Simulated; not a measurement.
# U2O4F4, r2SCAN: a self-consistent calculation at fixed positions

Program: an electronic-structure code (development build), plane waves with its own PAW datasets. The cell matches entry 9009152 of the Crystallography Open Database, at 1.001 times its volume per atom.

## Input

Lengths are in Å, energies in eV and positions fractional. Keys for the starting density, mixing and convergence are left out.

```yaml
crystal:
  lattice:
    - [0.0, 2.42921951, 10.46512897]
    - [4.20752336, 0.0, 0.0]
    - [0.0, -2.42921951, 5.23256448]
  atoms:
    - { symbol: U, position: [0.0, 0.0, 0.0] }
    - { symbol: U, position: [0.5, 0.5, 0.0] }
    - { symbol: O, position: [0.122, 0.0, 0.122] }
    - { symbol: O, position: [0.622, 0.5, 0.122] }
    - { symbol: O, position: [0.378, 0.5, 0.878] }
    - { symbol: O, position: [0.878, 0.0, 0.878] }
    - { symbol: F, position: [0.294, 0.0, 0.294] }
    - { symbol: F, position: [0.794, 0.5, 0.294] }
    - { symbol: F, position: [0.206, 0.5, 0.706] }
    - { symbol: F, position: [0.706, 0.0, 0.706] }
kpoints:
  mp_grid: { grid: [3, 4, 5], shift: [0.5, 0.0, 0.0] }
magnetization:
  spin_polarized: true
scf:
  occupations: { method: fermi_dirac }
hamiltonian:
  pseudopotentials: { kind: paw }
  xc: r2scan
basis:
  ecutwfc: 500
```

## Result

- Free energy: -33720.6105 eV per cell, -3372.0610 eV per atom (its zero depends on the PAW datasets)
- Energy extrapolated to zero smearing: -33720.6100 eV per cell
- Valence electrons: 80
- k-points at the start of the run: 24
- Spin: collinear, with every site's spin moment under 0.01 μB

Electrons near each atom are the smooth valence density's integral over a sphere (radii in Å: U 1.40, O 0.95, F 0.96). The spheres may overlap, only waves up to 11 Å⁻¹ are summed, and the values aren't ionic charges.

| Atom | Electrons |
|---|---|
| U 1 | 11.24 |
| U 2 | 11.24 |
| O 3 | 5.63 |
| O 4 | 5.63 |
| O 5 | 5.63 |
| O 6 | 5.63 |
| F 7 | 6.71 |
| F 8 | 6.71 |
| F 9 | 6.71 |
| F 10 | 6.71 |

Long-wave Fourier components of the smooth valence density, as the integral over the cell of the density times exp(-iG·r), in electrons:

| h k l | d, Å | Re | Im |
|---|---|---|---|
| 2 0 1 | 5.233 | 23.4 | 0.00 |
| 0 0 1 | 3.550 | 21.3 | 0.00 |
| 1 1 0 | 3.550 | 21.3 | 0.00 |
| 1 -1 0 | 3.550 | 21.3 | 0.00 |
| 2 0 0 | 3.305 | -6.35 | 0.00 |
| 1 1 1 | 3.305 | -6.35 | 0.00 |
| 1 -1 1 | 3.305 | -6.35 | 0.00 |
| 2 0 2 | 2.670 | 1.58 | 0.00 |
| 3 1 1 | 2.670 | 1.58 | 0.00 |
| 3 -1 1 | 2.670 | 1.58 | 0.00 |
| 4 0 2 | 2.616 | 7.70 | 0.00 |
| 4 0 1 | 2.378 | -23.6 | 0.00 |
| 3 1 2 | 2.378 | -23.6 | 0.00 |
| 3 -1 2 | 2.378 | -23.6 | 0.00 |

This state isn't known to be the ground state. An open f shell has many self-consistent states, and a run often ends in a higher one.
